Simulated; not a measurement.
# Ru4O8, PBE: a self-consistent calculation at fixed positions

Program: an electronic-structure code (development build), plane waves with its own PAW datasets. The cell is disordered. It was generated, and needn't be a real material.

## Input

Lengths are in Å, energies in eV and positions fractional. Keys for the starting density, mixing and convergence are left out.

```yaml
crystal:
  lattice:
    - [4.804024, 0.301617, -0.364759]
    - [-0.462816, 4.72792, -0.567261]
    - [0.18694, -0.348212, 5.08549]
  atoms:
    - { symbol: Ru, position: [0.461778, 0.162425, 0.363202] }
    - { symbol: Ru, position: [0.545781, 0.731219, 0.98993] }
    - { symbol: Ru, position: [0.033294, 0.646321, 0.791381] }
    - { symbol: Ru, position: [0.986472, 0.84326, 0.330012] }
    - { symbol: O, position: [0.863312, 0.235736, 0.585698] }
    - { symbol: O, position: [0.028315, 0.373617, 0.352859] }
    - { symbol: O, position: [0.683718, 0.573695, 0.491237] }
    - { symbol: O, position: [0.741148, 0.971207, 0.719219] }
    - { symbol: O, position: [0.344512, 0.577786, 0.310636] }
    - { symbol: O, position: [0.437417, 0.812037, 0.588932] }
    - { symbol: O, position: [0.65252, 0.272339, 0.925446] }
    - { symbol: O, position: [0.367169, 0.349158, 0.756563] }
kpoints:
  mp_grid: { grid: [4, 4, 4], shift: [0.0, 0.0, 0.0] }
magnetization:
  spin_polarized: false
scf:
  occupations: { method: fermi_dirac }
  lower_state_search: "off"
hamiltonian:
  pseudopotentials: { kind: paw }
  xc: pbe
basis:
  ecutwfc: 420
```

## Result

- Free energy: -28018.4098 eV per cell, -2334.8675 eV per atom (its zero depends on the PAW datasets)
- Energy extrapolated to zero smearing: -28018.2249 eV per cell
- Valence electrons: 112
- k-points at the start of the run: 36
- Spin: not polarised

Electrons near each atom are the smooth valence density's integral over a sphere (radii in Å: Ru 1.40, O 0.95). The spheres may overlap, only waves up to 11 Å⁻¹ are summed, and the values aren't ionic charges.

| Atom | Electrons |
|---|---|
| Ru 1 | 15.14 |
| Ru 2 | 15.29 |
| Ru 3 | 15.15 |
| Ru 4 | 15.12 |
| O 5 | 5.62 |
| O 6 | 5.51 |
| O 7 | 5.61 |
| O 8 | 5.66 |
| O 9 | 5.62 |
| O 10 | 5.60 |
| O 11 | 5.47 |
| O 12 | 5.58 |

Long-wave Fourier components of the smooth valence density, as the integral over the cell of the density times exp(-iG·r), in electrons:

| h k l | d, Å | Re | Im |
|---|---|---|---|
| 0 0 1 | 5.003 | -13.8 | 0.97 |
| 1 0 0 | 4.820 | -7.46 | 6.07 |
| 0 1 0 | 4.695 | -4.64 | 14.7 |
| 0 1 -1 | 3.804 | -1.98 | 17.5 |
| 1 0 -1 | 3.559 | -0.57 | 0.63 |
| 1 -1 0 | 3.422 | -3.64 | -2.88 |
| 1 0 1 | 3.389 | -13.8 | 3.80 |
| 1 1 0 | 3.307 | -2.86 | 14.2 |
| 0 1 1 | 3.138 | -7.68 | 2.81 |
| 1 1 -1 | 3.000 | 2.31 | -1.82 |
| 1 -1 1 | 2.973 | -5.52 | -0.95 |
| 1 -1 -1 | 2.697 | 7.23 | 13.4 |
| 1 1 1 | 2.568 | -0.41 | -4.46 |
| 0 0 2 | 2.501 | -6.02 | 21.2 |

This state isn't known to be the ground state.
